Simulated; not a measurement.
# N4AsB, PBE: a self-consistent calculation at fixed positions

Program: an electronic-structure code (development build), plane waves with its own PAW datasets. The cell is a known structure type with other elements put in, at an estimated volume. It was generated, and needn't be a real material.

## Input

Lengths are in Å, energies in eV and positions fractional. Keys for the starting density, mixing and convergence are left out.

```yaml
crystal:
  lattice:
    - [0.0, 4.463252, 0.0]
    - [4.463252, 0.0, 0.0]
    - [2.231626, 2.231626, -3.405027]
  atoms:
    - { symbol: "N", position: [0.40589, 0.29022, 0.73524] }
    - { symbol: "N", position: [0.70978, 0.14113, 0.26476] }
    - { symbol: "N", position: [0.85887, 0.97454, 0.73524] }
    - { symbol: "N", position: [0.02546, 0.59411, 0.26476] }
    - { symbol: As, position: [0.0, 0.0, 0.0] }
    - { symbol: B, position: [0.75, 0.25, 0.5] }
kpoints:
  mp_grid: { grid: [5, 5, 5], shift: [0.0, 0.0, 0.0] }
magnetization:
  spin_polarized: false
scf:
  occupations: { method: gaussian, width: 0.0316 }
  lower_state_search: "off"
hamiltonian:
  pseudopotentials: { kind: paw }
  xc: pbe
basis:
  ecutwfc: 420
```

## Result

- Free energy: -6539.1854 eV per cell, -1089.8642 eV per atom (its zero depends on the PAW datasets)
- Energy extrapolated to zero smearing: -6539.1841 eV per cell
- Valence electrons: 38
- k-points at the start of the run: 21
- Spin: not polarised

Electrons near each atom are the smooth valence density's integral over a sphere (radii in Å: N 1.02, As 1.40, B 1.15). The spheres may overlap, only waves up to 11 Å⁻¹ are summed, and the values aren't ionic charges.

| Atom | Electrons |
|---|---|
| N 1 | 5.07 |
| N 2 | 5.07 |
| N 3 | 5.07 |
| N 4 | 5.07 |
| As 5 | 16.89 |
| B 6 | 5.06 |

Long-wave Fourier components of the smooth valence density, as its integral over the cell times exp(-iG·r), in electrons:

| h k l | d, Å | Re | Im |
|---|---|---|---|
| 0 1 0 | 3.733 | 13.1 | -5.63 |
| 0 1 1 | 3.733 | 13.1 | 5.63 |
| 1 0 0 | 3.733 | 13.1 | 5.63 |
| 1 0 1 | 3.733 | 13.1 | -5.63 |
| 0 0 1 | 3.405 | 7.75 | 0.00 |
| 1 1 1 | 3.156 | 7.67 | 0.00 |
| 1 -1 0 | 3.156 | 7.67 | 0.00 |
| 1 1 0 | 2.315 | 9.15 | 8.57 |
| 1 1 2 | 2.315 | 9.15 | -8.57 |
| 1 -1 1 | 2.315 | 9.15 | 8.57 |
| 1 -1 -1 | 2.315 | 9.15 | -8.57 |
| 0 2 1 | 2.232 | 2.11 | 0.00 |
| 2 0 1 | 2.232 | 2.11 | 0.00 |
| 0 1 2 | 2.023 | 5.95 | 1.19 |

This state isn't known to be the ground state.
